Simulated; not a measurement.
# MgB2Fe2, a composed functional: a self-consistent calculation at fixed positions

Program: an electronic-structure code (development build), plane waves with its own PAW datasets. The cell is a known structure type with other elements put in, at an estimated volume. It was generated, and needn't be a real material.

## Input

Lengths are in Å, energies in eV and positions fractional. Keys for the starting density, mixing and convergence are left out.

```yaml
crystal:
  lattice:
    - [2.986476, 0.0, 0.0]
    - [1.493238, -5.642938, 0.0]
    - [0.0, 0.0, -2.937434]
  atoms:
    - { symbol: Mg, position: [0.0, 0.0, 0.0] }
    - { symbol: B, position: [0.22, 0.56, 0.0] }
    - { symbol: B, position: [0.78, 0.44, 0.0] }
    - { symbol: Fe, position: [0.352, 0.296, 0.5] }
    - { symbol: Fe, position: [0.648, 0.704, 0.5] }
kpoints:
  mp_grid: { grid: [4, 2, 4], shift: [0, 0, 0] }
magnetization:
  spin_polarized: false
scf:
  occupations: { method: fermi_dirac }
hamiltonian:
  pseudopotentials: { kind: paw }
  xc:
    exchange: pbe
    correlation: pbe
    exx: { coeff: 0.222, omega: 0.296 }
basis:
  ecutwfc: 420
```

## Result

The hybrid ran on the mesh above. Its free energy and density were then corrected to a 6×3×6 mesh, by adding the change that a PBE run showed between the two meshes.

- Free energy: -11192.3049 eV per cell, -2238.4610 eV per atom (its zero depends on the PAW datasets)
- Valence electrons: 48
- k-points at the start of the run: 18
- Spin: not polarised

Electrons near each atom are the smooth valence density's integral over a sphere (radii in Å: Mg 1.40, B 1.15, Fe 1.40). The spheres may overlap, only waves up to 11 Å⁻¹ are summed, and the values aren't ionic charges.

| Atom | Electrons |
|---|---|
| Mg 1 | 9.40 |
| B 2 | 3.50 |
| B 3 | 3.50 |
| Fe 4 | 16.23 |
| Fe 5 | 16.23 |

Long-wave Fourier components of the smooth valence density, as its integral over the cell times exp(-iG·r), in electrons:

| h k l | d, Å | Re | Im |
|---|---|---|---|
| 0 1 0 | 5.643 | -3.82 | 0.00 |
| 0 0 1 | 2.937 | -13.0 | 0.00 |
| 1 0 0 | 2.887 | -5.90 | 0.00 |
| 1 1 0 | 2.887 | -5.90 | 0.00 |
| 0 2 0 | 2.821 | -9.65 | 0.00 |
| 0 1 1 | 2.606 | 10.6 | 0.00 |
| 0 1 -1 | 2.606 | 10.6 | 0.00 |
| 1 2 0 | 2.339 | 23.5 | 0.00 |
| 1 -1 0 | 2.339 | 23.5 | 0.00 |
| 1 0 1 | 2.059 | 16.4 | 0.00 |
| 1 0 -1 | 2.059 | 16.4 | 0.00 |
| 1 1 1 | 2.059 | 16.4 | 0.00 |
| 1 1 -1 | 2.059 | 16.4 | 0.00 |
| 0 2 1 | 2.035 | 20.9 | 0.00 |

This state isn't known to be the ground state.
